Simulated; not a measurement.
# Rh2Si2Gd, LDA: a self-consistent calculation at fixed positions

Program: an electronic-structure code (development build), plane waves with its own PAW datasets. The cell is a known structure type with other elements put in, then strained and with its atoms displaced. It was generated, and needn't be a real material.

## Input

Lengths are in Å, energies in eV and positions fractional. Keys for the starting density, mixing and convergence are left out.

```yaml
crystal:
  lattice:
    - [0.01298, 4.188284, -0.001265]
    - [4.231697, 0.01298, 0.006173]
    - [2.114903, 2.102155, -5.06235]
  atoms:
    - { symbol: Rh, position: [0.723992, 0.270666, 0.487664] }
    - { symbol: Rh, position: [0.246737, 0.76365, 0.500788] }
    - { symbol: Si, position: [0.410482, 0.401778, 0.215067] }
    - { symbol: Si, position: [0.588915, 0.607599, 0.777703] }
    - { symbol: Gd, position: [0.995803, 0.989419, 0.9903] }
kpoints:
  mp_grid: { grid: [5, 5, 4], shift: [0.5, 0.5, 0.5] }
magnetization:
  spin_polarized: false
scf:
  occupations: { method: fermi_dirac, width: 0.081 }
  lower_state_search: "off"
hamiltonian:
  pseudopotentials: { kind: paw }
  xc: lda
basis:
  ecutwfc: 420
```

## Result

- Free energy: -22899.0150 eV per cell, -4579.8030 eV per atom (its zero depends on the PAW datasets)
- Energy extrapolated to zero smearing: -22898.6679 eV per cell
- Valence electrons: 60
- k-points at the start of the run: 50
- Spin: not polarised

Electrons near each atom are the smooth valence density's integral over a sphere (radii in Å: Rh 1.40, Si 1.40, Gd 1.40). The spheres may overlap, only waves up to 11 Å⁻¹ are summed, and the values aren't ionic charges.

| Atom | Electrons |
|---|---|
| Rh 1 | 16.29 |
| Rh 2 | 16.26 |
| Si 3 | 3.69 |
| Si 4 | 3.64 |
| Gd 5 | 15.81 |

Long-wave Fourier components of the smooth valence density, as its integral over the cell times exp(-iG·r), in electrons:

| h k l | d, Å | Re | Im |
|---|---|---|---|
| 0 0 1 | 5.065 | -13.2 | -0.14 |
| 0 1 0 | 3.909 | 9.09 | 1.01 |
| 0 1 1 | 3.901 | 9.28 | 1.69 |
| 1 0 1 | 3.871 | 12.9 | 1.41 |
| 1 0 0 | 3.870 | 7.64 | 0.16 |
| 1 1 1 | 2.986 | -8.80 | 1.16 |
| 1 -1 0 | 2.968 | -8.22 | -4.58 |
| 0 1 -1 | 2.643 | 11.1 | -0.14 |
| 0 1 2 | 2.635 | 10.9 | 1.72 |
| 1 0 2 | 2.630 | 7.04 | 0.93 |
| 1 0 -1 | 2.628 | 10.3 | -0.30 |
| 1 1 0 | 2.574 | 27.9 | 0.54 |
| 1 1 2 | 2.570 | 27.1 | 2.97 |
| 1 -1 1 | 2.563 | 26.9 | 4.47 |

This state isn't known to be the ground state.
